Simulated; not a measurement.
# NiPt3, PBE: a self-consistent calculation at fixed positions

Program: an electronic-structure code (development build), plane waves with its own PAW datasets. The cell is a known structure type with other elements put in, then strained and with its atoms displaced. It was generated, and needn't be a real material.

## Input

Lengths are in Å, energies in eV and positions fractional. Keys for the starting density, mixing and convergence are left out.

```yaml
crystal:
  lattice:
    - [3.914345, -0.027683, -0.003507]
    - [-0.027683, 3.953486, 0.040554]
    - [-0.003507, 0.040554, 3.961006]
  atoms:
    - { symbol: Ni, position: [0.997721, 0.002237, 0.00852] }
    - { symbol: Pt, position: [0.006808, 0.49782, 0.506284] }
    - { symbol: Pt, position: [0.497353, 1.7e-05, 0.503006] }
    - { symbol: Pt, position: [0.494508, 0.497494, 0.006451] }
kpoints:
  mp_grid: { grid: [5, 5, 5], shift: [0.5, 0.5, 0.5] }
magnetization:
  spin_polarized: false
scf:
  occupations: { method: fermi_dirac }
  lower_state_search: "off"
hamiltonian:
  pseudopotentials: { kind: paw }
  xc: pbe
basis:
  ecutwfc: 420
```

## Result

- Free energy: -43408.9199 eV per cell, -10852.2300 eV per atom (its zero depends on the PAW datasets)
- Energy extrapolated to zero smearing: -43408.7866 eV per cell
- Valence electrons: 72
- k-points at the start of the run: 63
- Spin: not polarised

Electrons near each atom are the smooth valence density's integral over a sphere (radii in Å: Ni 1.38, Pt 1.40). The spheres may overlap, only waves up to 11 Å⁻¹ are summed, and the values aren't ionic charges.

| Atom | Electrons |
|---|---|
| Ni 1 | 17.44 |
| Pt 2 | 16.95 |
| Pt 3 | 16.95 |
| Pt 4 | 16.95 |

Long-wave Fourier components of the smooth valence density, as its integral over the cell times exp(-iG·r), in electrons:

| h k l | d, Å | Re | Im |
|---|---|---|---|
| 0 0 1 | 3.960 | 1.85 | -0.57 |
| 0 1 0 | 3.953 | 1.88 | -0.61 |
| 1 0 0 | 3.914 | 1.90 | -1.02 |
| 0 1 1 | 2.827 | 2.94 | -0.71 |
| 1 -1 0 | 2.801 | 3.01 | 0.97 |
| 1 0 -1 | 2.786 | 3.01 | 0.52 |
| 1 0 1 | 2.782 | 3.05 | 0.35 |
| 0 1 -1 | 2.769 | 3.03 | 0.30 |
| 1 1 0 | 2.762 | 3.04 | 0.63 |
| 1 -1 -1 | 2.304 | 35.4 | 1.57 |
| 1 1 1 | 2.280 | 35.0 | -1.09 |
| 1 -1 1 | 2.270 | 34.8 | -1.22 |
| 1 1 -1 | 2.252 | 34.4 | 1.66 |
| 0 0 2 | 1.980 | 29.1 | -2.35 |

This state isn't known to be the ground state.
